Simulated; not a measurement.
# In2C2Mg, a composed functional: a self-consistent calculation at fixed positions

Program: an electronic-structure code (development build), plane waves with its own PAW datasets. The cell is a known structure type with other elements put in, then strained and with its atoms displaced. It was generated, and needn't be a real material.

## Input

Lengths are in Å, energies in eV and positions fractional. Keys for the starting density, mixing and convergence are left out.

```yaml
crystal:
  lattice:
    - [3.817866, -0.030061, 0.09505]
    - [-1.934967, 3.313306, -0.074767]
    - [0.163728, -0.054184, 6.560197]
  atoms:
    - { symbol: In, position: [0.32247, 0.607854, 0.368982] }
    - { symbol: In, position: [0.666156, 0.329326, 0.63753] }
    - { symbol: C, position: [0.334831, 0.70277, 0.755063] }
    - { symbol: C, position: [0.648524, 0.358614, 0.274632] }
    - { symbol: Mg, position: [0.029196, 0.004336, 0.987752] }
kpoints:
  mp_grid: { grid: [6, 6, 3], shift: [0.5, 0.0, 0.0] }
magnetization:
  spin_polarized: false
scf:
  occupations: { method: gaussian, width: 0.0505 }
  lower_state_search: "off"
hamiltonian:
  pseudopotentials: { kind: paw }
  xc: { exchange: { rpw86: 0.88, b88: 0.12 }, correlation: vwn5 }
basis:
  ecutwfc: 420
```

## Result

- Free energy: -13855.5222 eV per cell, -2771.1044 eV per atom (its zero depends on the PAW datasets)
- Energy extrapolated to zero smearing: -13855.5222 eV per cell
- Valence electrons: 44
- k-points at the start of the run: 54
- Spin: not polarised

Electrons near each atom are the smooth valence density's integral over a sphere (radii in Å: In 1.40, C 1.06, Mg 1.40). The spheres may overlap, only waves up to 11 Å⁻¹ are summed, and the values aren't ionic charges.

| Atom | Electrons |
|---|---|
| In 1 | 11.84 |
| In 2 | 11.75 |
| C 3 | 3.65 |
| C 4 | 3.73 |
| Mg 5 | 8.68 |

Long-wave Fourier components of the smooth valence density, as its integral over the cell times exp(-iG·r), in electrons:

| h k l | d, Å | Re | Im |
|---|---|---|---|
| 0 0 1 | 6.553 | -6.50 | 1.04 |
| 1 -1 0 | 3.324 | -1.49 | -0.88 |
| 0 1 0 | 3.298 | -5.52 | -1.71 |
| 1 0 0 | 3.280 | -3.54 | -1.78 |
| 0 0 2 | 3.277 | -0.04 | 2.24 |
| 1 -1 1 | 3.027 | 16.9 | -3.79 |
| 1 0 1 | 2.975 | 6.10 | -1.01 |
| 0 1 -1 | 2.965 | 9.31 | -1.61 |
| 0 1 1 | 2.927 | 17.6 | 4.11 |
| 1 -1 -1 | 2.905 | 4.43 | 0.71 |
| 1 0 -1 | 2.893 | 17.2 | -1.57 |
| 1 -1 2 | 2.396 | -2.02 | 2.28 |
| 1 0 2 | 2.360 | 18.9 | -0.45 |
| 0 1 -2 | 2.343 | 17.0 | 1.18 |

This state isn't known to be the ground state.
